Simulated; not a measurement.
# Rh, B3LYP: a self-consistent calculation at fixed positions

Program: an electronic-structure code (development build), plane waves with its own PAW datasets. The system is an isolated atom, molecule or cluster in a periodic box.

## Input

Lengths are in Å, energies in eV and positions fractional. Keys for the starting density, mixing and convergence are left out.

```yaml
crystal:
  lattice:
    - [9.297366, 0.0, 0.0]
    - [0.0, 9.431219, 0.0]
    - [0.0, 0.0, 9.271034]
  atoms:
    - { symbol: Rh, position: [0.5, 0.5, 0.5], spin: 2.1 }
  symmetry: { detect: false, time_reversal: true }
kpoints:
  mp_grid: { grid: [1, 1, 1], shift: [0, 0, 0] }
magnetization:
  spin_polarized: true
scf:
  occupations: { method: gaussian, width: 0.0101 }
hamiltonian:
  pseudopotentials: { kind: paw }
  xc: b3lyp
basis:
  ecutwfc: 420
```

## Result

- Free energy: -6410.5712 eV per cell, -6410.5712 eV per atom (its zero depends on the PAW datasets)
- Valence electrons: 17
- k-points at the start of the run: 1
- Spin: collinear
- Total spin moment of the cell: about 3.0 μB

Electrons near each atom are the smooth valence density's integral over a sphere (radii in Å: Rh 1.40). The spheres may overlap, only waves up to 11 Å⁻¹ are summed, and the values aren't ionic charges. The spin moments are the program's own, from other spheres that don't overlap.

| Atom | Electrons | Spin moment, μB |
|---|---|---|
| Rh 1 | 15.57 | 2.99 |

Long-wave Fourier components of the smooth valence density, as its integral over the cell times exp(-iG·r), in electrons:

| h k l | d, Å | Re | Im |
|---|---|---|---|
| 0 1 0 | 9.431 | -16.1 | 0.00 |
| 1 0 0 | 9.297 | -16.0 | 0.00 |
| 0 0 1 | 9.271 | -16.0 | 0.00 |
| 1 1 0 | 6.621 | 15.2 | 0.00 |
| 1 -1 0 | 6.621 | 15.2 | 0.00 |
| 0 1 1 | 6.612 | 15.2 | 0.00 |
| 0 1 -1 | 6.612 | 15.2 | 0.00 |
| 1 0 1 | 6.565 | 15.2 | 0.00 |
| 1 0 -1 | 6.565 | 15.2 | 0.00 |
| 1 1 1 | 5.388 | -14.4 | 0.00 |
| 1 1 -1 | 5.388 | -14.4 | 0.00 |
| 1 -1 1 | 5.388 | -14.4 | 0.00 |
| 1 -1 -1 | 5.388 | -14.5 | 0.00 |
| 0 2 0 | 4.716 | 13.8 | 0.00 |

This state isn't known to be the ground state.
